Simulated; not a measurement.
# Bi2ZnTe4, r2SCANh: a self-consistent calculation at fixed positions

Program: an electronic-structure code (development build), plane waves with its own PAW datasets. The cell is a known structure type with other elements put in, then strained and with its atoms displaced. It was generated, and needn't be a real material.

## Input

Lengths are in Å, energies in eV and positions fractional. Keys for the starting density, mixing and convergence are left out.

```yaml
crystal:
  lattice:
    - [0.178386, 6.33622, 0.001603]
    - [6.11073, 0.178386, -0.111991]
    - [3.256513, 3.255701, -6.326762]
  atoms:
    - { symbol: Bi, position: [0.488922, 0.532366, 0.00245] }
    - { symbol: Bi, position: [0.749249, 0.258246, 0.496041] }
    - { symbol: Zn, position: [0.998192, 0.986236, 0.994821] }
    - { symbol: Te, position: [0.342331, 0.372419, 0.756508] }
    - { symbol: Te, position: [0.613688, 0.103254, 0.262583] }
    - { symbol: Te, position: [0.874424, 0.899345, 0.729612] }
    - { symbol: Te, position: [0.118172, 0.620659, 0.247882] }
kpoints:
  mp_grid: { grid: [2, 2, 2], shift: [0, 0, 0] }
magnetization:
  spin_polarized: false
scf:
  occupations: { method: fermi_dirac }
hamiltonian:
  pseudopotentials: { kind: paw }
  xc: r2scanh
basis:
  ecutwfc: 500
```

## Result

The hybrid ran on the mesh above. Its free energy and density were then corrected to a 3×4×3 mesh, by adding the change that an r2SCAN run showed between the two meshes.

- Free energy: -56121.7018 eV per cell, -8017.3860 eV per atom (its zero depends on the PAW datasets)
- Valence electrons: 106
- k-points at the start of the run: 8
- Spin: not polarised

Electrons near each atom are the smooth valence density's integral over a sphere (radii in Å: Bi 1.40, Zn 1.40, Te 1.40). The spheres may overlap, only waves up to 11 Å⁻¹ are summed, and the values aren't ionic charges.

| Atom | Electrons |
|---|---|
| Bi 1 | 12.98 |
| Bi 2 | 13.09 |
| Zn 3 | 11.15 |
| Te 4 | 14.19 |
| Te 5 | 14.17 |
| Te 6 | 14.34 |
| Te 7 | 14.40 |

Long-wave Fourier components of the smooth valence density, as its integral over the cell times exp(-iG·r), in electrons:

| h k l | d, Å | Re | Im |
|---|---|---|---|
| 0 0 1 | 6.269 | 8.67 | -0.20 |
| 1 0 0 | 5.654 | 0.30 | 9.24 |
| 1 0 1 | 5.645 | -0.17 | -12.4 |
| 0 1 1 | 5.565 | -0.71 | 15.5 |
| 0 1 0 | 5.409 | 0.65 | -9.18 |
| 1 1 1 | 4.523 | 9.67 | 0.55 |
| 1 -1 0 | 4.271 | 8.94 | 6.21 |
| 1 1 2 | 3.713 | 32.5 | -44.1 |
| 1 1 0 | 3.625 | 24.0 | 42.2 |
| 1 -1 -1 | 3.575 | 30.2 | -41.0 |
| 0 1 2 | 3.507 | 1.96 | -6.23 |
| 1 0 -1 | 3.491 | -1.78 | -13.7 |
| 1 -1 1 | 3.487 | 23.5 | 44.5 |
| 1 0 2 | 3.484 | -0.59 | 7.25 |

This state isn't known to be the ground state.
